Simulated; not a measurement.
# S4HgIn2, r2SCAN: a self-consistent calculation at fixed positions

Program: an electronic-structure code (development build), plane waves with its own PAW datasets. The cell is a slab in vacuum. It was generated, and needn't be a real material.

## Input

Lengths are in Å, energies in eV and positions fractional. Keys for the starting density, mixing and convergence are left out.

```yaml
crystal:
  lattice:
    - [6.844134, 0.0, 0.0]
    - [-2.652583, 6.497641, 0.0]
    - [0.0, 0.0, 20.38750799]
  atoms:
    - { symbol: S, position: [0.773382, 0.757234, 0.53567156] }
    - { symbol: S, position: [0.202701, 0.745772, 0.44763202] }
    - { symbol: S, position: [0.265529, 0.266539, 0.55236798] }
    - { symbol: S, position: [0.745468, 0.293063, 0.44968367] }
    - { symbol: Hg, position: [0.377922, 0.653014, 0.54369178] }
    - { symbol: In, position: [0.368869, 0.131944, 0.44778111] }
    - { symbol: In, position: [0.882575, 0.155628, 0.5403666] }
kpoints:
  mp_grid: { grid: [3, 3, 1], shift: [0.5, 0.5, 0.0] }
magnetization:
  spin_polarized: false
scf:
  occupations: { method: fermi_dirac }
hamiltonian:
  pseudopotentials: { kind: paw }
  xc: r2scan
basis:
  ecutwfc: 500
efield:
  axis: 3
  dipole_correction: true
```

## Result

- Free energy: -28674.4589 eV per cell, -4096.3513 eV per atom (its zero depends on the PAW datasets)
- Energy extrapolated to zero smearing: -28674.4453 eV per cell
- Valence electrons: 70
- k-points at the start of the run: 5
- Spin: not polarised

Electrons near each atom are the smooth valence density's integral over a sphere (radii in Å: S 1.32, Hg 1.40, In 1.40). The spheres may overlap, only waves up to 11 Å⁻¹ are summed, and the values aren't ionic charges.

| Atom | Electrons |
|---|---|
| S 1 | 5.11 |
| S 2 | 5.16 |
| S 3 | 5.31 |
| S 4 | 5.28 |
| Hg 5 | 18.56 |
| In 6 | 11.38 |
| In 7 | 11.37 |

Long-wave Fourier components of the smooth valence density, as its integral over the cell times exp(-iG·r), in electrons:

| h k l | d, Å | Re | Im |
|---|---|---|---|
| 0 0 1 | 20.387 | -66.1 | 3.90 |
| 0 0 2 | 10.194 | 55.1 | -7.50 |
| 0 0 3 | 6.796 | -39.5 | 10.5 |
| 0 1 0 | 6.498 | 1.81 | -2.19 |
| 1 0 0 | 6.337 | -10.5 | -12.5 |
| 0 1 1 | 6.191 | -5.24 | -1.28 |
| 0 1 -1 | 6.191 | 1.91 | 5.12 |
| 1 0 1 | 6.051 | 9.29 | 12.2 |
| 1 0 -1 | 6.051 | 10.4 | 11.1 |
| 1 -1 0 | 5.751 | -2.98 | 13.8 |
| 1 -1 1 | 5.535 | -8.44 | -9.04 |
| 1 -1 -1 | 5.535 | 14.0 | -17.7 |
| 0 1 2 | 5.479 | 7.96 | 4.75 |
| 0 1 -2 | 5.479 | -5.43 | -7.08 |

This state isn't known to be the ground state.
